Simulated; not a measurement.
# Sc10Sn6, r2SCAN: a self-consistent calculation at fixed positions

Program: an electronic-structure code (development build), plane waves with its own PAW datasets. The cell is disordered. It was generated, and needn't be a real material.

## Input

Lengths are in Å, energies in eV and positions fractional. Keys for the starting density, mixing and convergence are left out.

```yaml
crystal:
  lattice:
    - [6.060317, -0.344542, -0.581081]
    - [-0.020504, 8.23987, 1.007711]
    - [0.860581, 0.032631, 7.499295]
  atoms:
    - { symbol: Sc, position: [0.53514, 0.716639, 0.921173] }
    - { symbol: Sc, position: [0.90031, 0.820566, 0.156433] }
    - { symbol: Sc, position: [0.275742, 0.979672, 0.39855] }
    - { symbol: Sc, position: [0.558458, 0.064381, 0.063545] }
    - { symbol: Sc, position: [0.119328, 0.530975, 0.055876] }
    - { symbol: Sc, position: [0.929292, 0.348038, 0.770176] }
    - { symbol: Sc, position: [0.9567, 0.215807, 0.272883] }
    - { symbol: Sc, position: [0.564856, 0.130066, 0.659263] }
    - { symbol: Sc, position: [0.139462, 0.029623, 0.853632] }
    - { symbol: Sc, position: [0.437505, 0.405612, 0.393746] }
    - { symbol: Sn, position: [0.807339, 0.919993, 0.487073] }
    - { symbol: Sn, position: [0.952961, 0.729991, 0.761146] }
    - { symbol: Sn, position: [0.670729, 0.407931, 0.069739] }
    - { symbol: Sn, position: [0.3902, 0.392157, 0.810652] }
    - { symbol: Sn, position: [0.241885, 0.653095, 0.535168] }
    - { symbol: Sn, position: [0.889005, 0.522247, 0.388547] }
kpoints:
  mp_grid: { grid: [3, 3, 3], shift: [0.0, 0.5, 0.5] }
magnetization:
  spin_polarized: false
scf:
  occupations: { method: gaussian, width: 0.0226 }
  lower_state_search: "off"
hamiltonian:
  pseudopotentials: { kind: paw }
  xc: r2scan
basis:
  ecutwfc: 500
```

## Result

- Free energy: -57635.0183 eV per cell, -3602.1886 eV per atom (its zero depends on the PAW datasets)
- Energy extrapolated to zero smearing: -57635.0148 eV per cell
- Valence electrons: 194
- k-points at the start of the run: 14
- Spin: not polarised

Electrons near each atom are the smooth valence density's integral over a sphere (radii in Å: Sc 1.40, Sn 1.40). The spheres may overlap, only waves up to 11 Å⁻¹ are summed, and the values aren't ionic charges.

| Atom | Electrons |
|---|---|
| Sc 1 | 9.52 |
| Sc 2 | 9.60 |
| Sc 3 | 9.52 |
| Sc 4 | 9.50 |
| Sc 5 | 9.71 |
| Sc 6 | 9.56 |
| Sc 7 | 9.55 |
| Sc 8 | 9.62 |
| Sc 9 | 9.46 |
| Sc 10 | 9.53 |
| Sn 11 | 12.52 |
| Sn 12 | 12.62 |
| Sn 13 | 12.67 |
| Sn 14 | 12.57 |
| Sn 15 | 12.54 |
| Sn 16 | 12.57 |

Long-wave Fourier components of the smooth valence density, as the integral over the cell of the density times exp(-iG·r), in electrons:

| h k l | d, Å | Re | Im |
|---|---|---|---|
| 0 1 0 | 8.215 | -14.9 | 1.53 |
| 0 0 1 | 7.487 | -0.23 | 5.98 |
| 1 0 0 | 6.081 | 11.8 | 8.22 |
| 0 1 1 | 5.918 | -11.0 | -7.76 |
| 0 1 -1 | 5.215 | -4.25 | -6.80 |
| 1 -1 0 | 5.067 | -4.44 | -15.5 |
| 1 0 1 | 4.785 | 3.27 | 0.18 |
| 1 1 0 | 4.725 | 0.56 | 23.2 |
| 1 0 -1 | 4.658 | -19.8 | 13.4 |
| 1 -1 -1 | 4.308 | 4.87 | -6.45 |
| 1 1 1 | 4.177 | -12.7 | -11.2 |
| 0 2 0 | 4.107 | 16.4 | 10.0 |
| 1 -1 1 | 4.093 | 4.68 | 0.59 |
| 1 1 -1 | 3.837 | 8.80 | -9.71 |

This state isn't known to be the ground state.
